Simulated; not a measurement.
# AuSb, r2SCAN: a self-consistent calculation at fixed positions

Program: an electronic-structure code (development build), plane waves with its own PAW datasets. The cell is a known structure type with other elements put in, then strained and with its atoms displaced. It was generated, and needn't be a real material.

## Input

Lengths are in Å, energies in eV and positions fractional. Keys for the starting density, mixing and convergence are left out.

```yaml
crystal:
  lattice:
    - [-0.002794, 4.055631, -0.000482]
    - [4.056114, -0.002794, 0.002447]
    - [2.02474, 2.026797, -3.19017]
  atoms:
    - { symbol: Au, position: [0.42892, 0.41302, 0.177534] }
    - { symbol: Sb, position: [0.025032, 0.004603, 0.018139] }
kpoints:
  mp_grid: { grid: [5, 5, 6], shift: [0.0, 0.0, 0.0] }
magnetization:
  spin_polarized: false
scf:
  occupations: { method: fermi_dirac }
  lower_state_search: "off"
hamiltonian:
  pseudopotentials: { kind: paw }
  xc: r2scan
basis:
  ecutwfc: 500
```

## Result

- Free energy: -19662.3550 eV per cell, -9831.1775 eV per atom (its zero depends on the PAW datasets)
- Energy extrapolated to zero smearing: -19662.3291 eV per cell
- Valence electrons: 34
- k-points at the start of the run: 76
- Spin: not polarised

Electrons near each atom are the smooth valence density's integral over a sphere (radii in Å: Au 1.40, Sb 1.40). The spheres may overlap, only waves up to 11 Å⁻¹ are summed, and the values aren't ionic charges.

| Atom | Electrons |
|---|---|
| Au 1 | 17.84 |
| Sb 2 | 12.97 |

Long-wave Fourier components of the smooth valence density, as its integral over the cell times exp(-iG·r), in electrons:

| h k l | d, Å | Re | Im |
|---|---|---|---|
| 0 1 0 | 3.425 | -1.36 | -7.06 |
| 1 0 1 | 3.423 | -0.81 | 5.47 |
| 1 0 0 | 3.423 | -2.10 | -7.16 |
| 0 1 1 | 3.421 | -1.31 | 5.63 |
| 0 0 1 | 3.191 | 14.6 | -12.2 |
| 1 -1 0 | 2.870 | 19.6 | -2.20 |
| 1 1 1 | 2.866 | 19.2 | -3.85 |
| 1 -1 1 | 2.135 | 8.86 | -8.87 |
| 1 1 0 | 2.133 | 10.5 | 5.38 |
| 1 -1 -1 | 2.133 | 10.4 | 6.56 |
| 1 1 2 | 2.131 | 8.33 | -9.92 |
| 0 2 1 | 2.028 | 13.1 | -1.17 |
| 2 0 1 | 2.028 | 12.4 | -4.05 |
| 0 1 -1 | 1.885 | 6.02 | -5.84 |

This state isn't known to be the ground state.
